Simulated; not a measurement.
# Sm3Ge4Li4, PBEsol: a self-consistent calculation at fixed positions

Program: an electronic-structure code (development build), plane waves with its own PAW datasets. The cell is strained, with displaced atoms. It was generated, and needn't be a real material.

## Input

Lengths are in Å, energies in eV and positions fractional. Keys for the starting density, mixing and convergence are left out.

```yaml
crystal:
  lattice:
    - [0.074366, 6.548846, -0.042457]
    - [4.246009, 0.047959, 0.016174]
    - [2.133314, 3.343896, -6.97627]
  atoms:
    - { symbol: Sm, position: [0.010443, 0.994093, 0.00682], spin: 5.0 }
    - { symbol: Sm, position: [0.385273, 0.889287, 0.243913], spin: 5.0 }
    - { symbol: Sm, position: [0.620301, 0.12444, 0.745607], spin: -5.0 }
    - { symbol: Ge, position: [0.672657, 0.499394, 0.015283], spin: 0.0 }
    - { symbol: Ge, position: [0.319154, 0.485901, 0.002816], spin: 0.0 }
    - { symbol: Ge, position: [0.208789, 0.204072, 0.566836], spin: 0.0 }
    - { symbol: Ge, position: [0.782993, 0.779039, 0.432151], spin: 0.0 }
    - { symbol: Li, position: [0.654401, 0.344392, 0.34062], spin: 0.0 }
    - { symbol: Li, position: [0.005477, 0.36042, 0.350163], spin: 0.0 }
    - { symbol: Li, position: [0.348644, 0.652031, 0.663401], spin: 0.0 }
    - { symbol: Li, position: [0.99683, 0.66699, 0.669698], spin: 0.0 }
kpoints:
  mp_grid: { grid: [3, 5, 3], shift: [0.5, 0.0, 0.5] }
magnetization:
  spin_polarized: true
scf:
  occupations: { method: fermi_dirac }
hamiltonian:
  pseudopotentials: { kind: paw }
  xc: pbesol
basis:
  ecutwfc: 420
```

## Result

- Free energy: -42265.8583 eV per cell, -3842.3508 eV per atom (its zero depends on the PAW datasets)
- Energy extrapolated to zero smearing: -42265.4105 eV per cell
- Valence electrons: 116
- k-points at the start of the run: 23
- Spin: collinear
- Total spin moment of the cell: about 5.5 μB

Electrons near each atom are the smooth valence density's integral over a sphere (radii in Å: Sm 1.40, Ge 1.40, Li 1.40). The spheres may overlap, only waves up to 11 Å⁻¹ are summed, and the values aren't ionic charges. The spin moments are the program's own, from other spheres that don't overlap.

| Atom | Electrons | Spin moment, μB |
|---|---|---|
| Sm 1 | 13.81 | 5.42 |
| Sm 2 | 13.85 | 5.41 |
| Sm 3 | 13.83 | -5.46 |
| Ge 4 | 13.26 | -0.02 |
| Ge 5 | 13.29 | -0.02 |
| Ge 6 | 13.03 | -0.01 |
| Ge 7 | 13.06 | 0.00 |
| Li 8 | 3.18 | 0.00 |
| Li 9 | 3.19 | 0.00 |
| Li 10 | 3.16 | -0.01 |
| Li 11 | 3.11 | -0.01 |

Long-wave Fourier components of the smooth valence density, as its integral over the cell times exp(-iG·r), in electrons:

| h k l | d, Å | Re | Im |
|---|---|---|---|
| 0 0 1 | 6.963 | 10.6 | -1.94 |
| 1 0 1 | 5.955 | -8.05 | -1.17 |
| 1 0 0 | 5.895 | -9.54 | -0.68 |
| 0 1 0 | 4.070 | 5.20 | -0.87 |
| 0 1 1 | 4.052 | 4.38 | 0.52 |
| 1 0 2 | 3.810 | 1.40 | -0.23 |
| 1 0 -1 | 3.763 | -3.12 | -2.26 |
| 1 1 1 | 3.599 | 15.5 | 2.00 |
| 1 -1 0 | 3.526 | 17.6 | -2.49 |
| 0 0 2 | 3.481 | 21.4 | -4.19 |
| 2 0 1 | 3.274 | 30.7 | -0.22 |
| 1 1 2 | 3.198 | 0.72 | -3.72 |
| 1 1 0 | 3.197 | -0.67 | -0.76 |
| 1 -1 1 | 3.163 | 1.13 | -1.43 |

This state isn't known to be the ground state. An open f shell has many self-consistent states, and a run often ends in a higher one.
